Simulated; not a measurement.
# Ba2Zn2P2F2, PBE: a self-consistent calculation at fixed positions

Program: an electronic-structure code (development build), plane waves with its own PAW datasets. The cell matches entry 7203812 of the Crystallography Open Database, at 1.010 times its volume per atom.

## Input

Lengths are in Å, energies in eV and positions fractional. Keys for the starting density, mixing and convergence are left out.

```yaml
crystal:
  lattice:
    - [4.170861, 0.0, 0.0]
    - [0.0, 4.170861, 0.0]
    - [0.0, 0.0, 9.490471]
  atoms:
    - { symbol: Ba, position: [0.25, 0.25, 0.33177] }
    - { symbol: Ba, position: [0.75, 0.75, 0.66823] }
    - { symbol: Zn, position: [0.25, 0.75, 0.0] }
    - { symbol: Zn, position: [0.75, 0.25, 0.0] }
    - { symbol: P, position: [0.75, 0.75, 0.1491] }
    - { symbol: P, position: [0.25, 0.25, 0.8509] }
    - { symbol: F, position: [0.25, 0.75, 0.5] }
    - { symbol: F, position: [0.75, 0.25, 0.5] }
kpoints:
  mp_grid: { grid: [4, 4, 2], shift: [0.5, 0.5, 0.5] }
magnetization:
  spin_polarized: false
scf:
  occupations: { method: fermi_dirac }
  lower_state_search: "off"
hamiltonian:
  pseudopotentials: { kind: paw }
  xc: pbe
basis:
  ecutwfc: 420
```

## Result

- Free energy: -21675.0071 eV per cell, -2709.3759 eV per atom (its zero depends on the PAW datasets)
- Energy extrapolated to zero smearing: -21675.0070 eV per cell
- Valence electrons: 68
- k-points at the start of the run: 3
- Spin: not polarised

Electrons near each atom are the smooth valence density's integral over a sphere (radii in Å: Ba 1.40, Zn 1.40, P 1.39, F 0.96). The spheres may overlap, only waves up to 11 Å⁻¹ are summed, and the values aren't ionic charges.

| Atom | Electrons |
|---|---|
| Ba 1 | 7.39 |
| Ba 2 | 7.39 |
| Zn 3 | 11.31 |
| Zn 4 | 11.31 |
| P 5 | 4.58 |
| P 6 | 4.58 |
| F 7 | 6.71 |
| F 8 | 6.71 |

Long-wave Fourier components of the smooth valence density, as its integral over the cell times exp(-iG·r), in electrons:

| h k l | d, Å | Re | Im |
|---|---|---|---|
| 0 0 1 | 9.491 | 6.02 | 0.00 |
| 0 0 2 | 4.745 | 24.7 | 0.00 |
| 0 1 1 | 3.818 | -4.09 | 0.00 |
| 0 1 -1 | 3.818 | 4.09 | 0.00 |
| 1 0 1 | 3.818 | -4.09 | 0.00 |
| 1 0 -1 | 3.818 | 4.09 | 0.00 |
| 0 0 3 | 3.163 | 9.61 | 0.00 |
| 0 1 2 | 3.133 | 10.2 | 0.00 |
| 0 1 -2 | 3.133 | -10.2 | 0.00 |
| 1 0 2 | 3.133 | 10.2 | 0.00 |
| 1 0 -2 | 3.133 | -10.2 | 0.00 |
| 1 1 0 | 2.949 | 17.5 | 0.00 |
| 1 -1 0 | 2.949 | -17.5 | 0.00 |
| 1 1 1 | 2.816 | 6.73 | 0.00 |

This state isn't known to be the ground state.
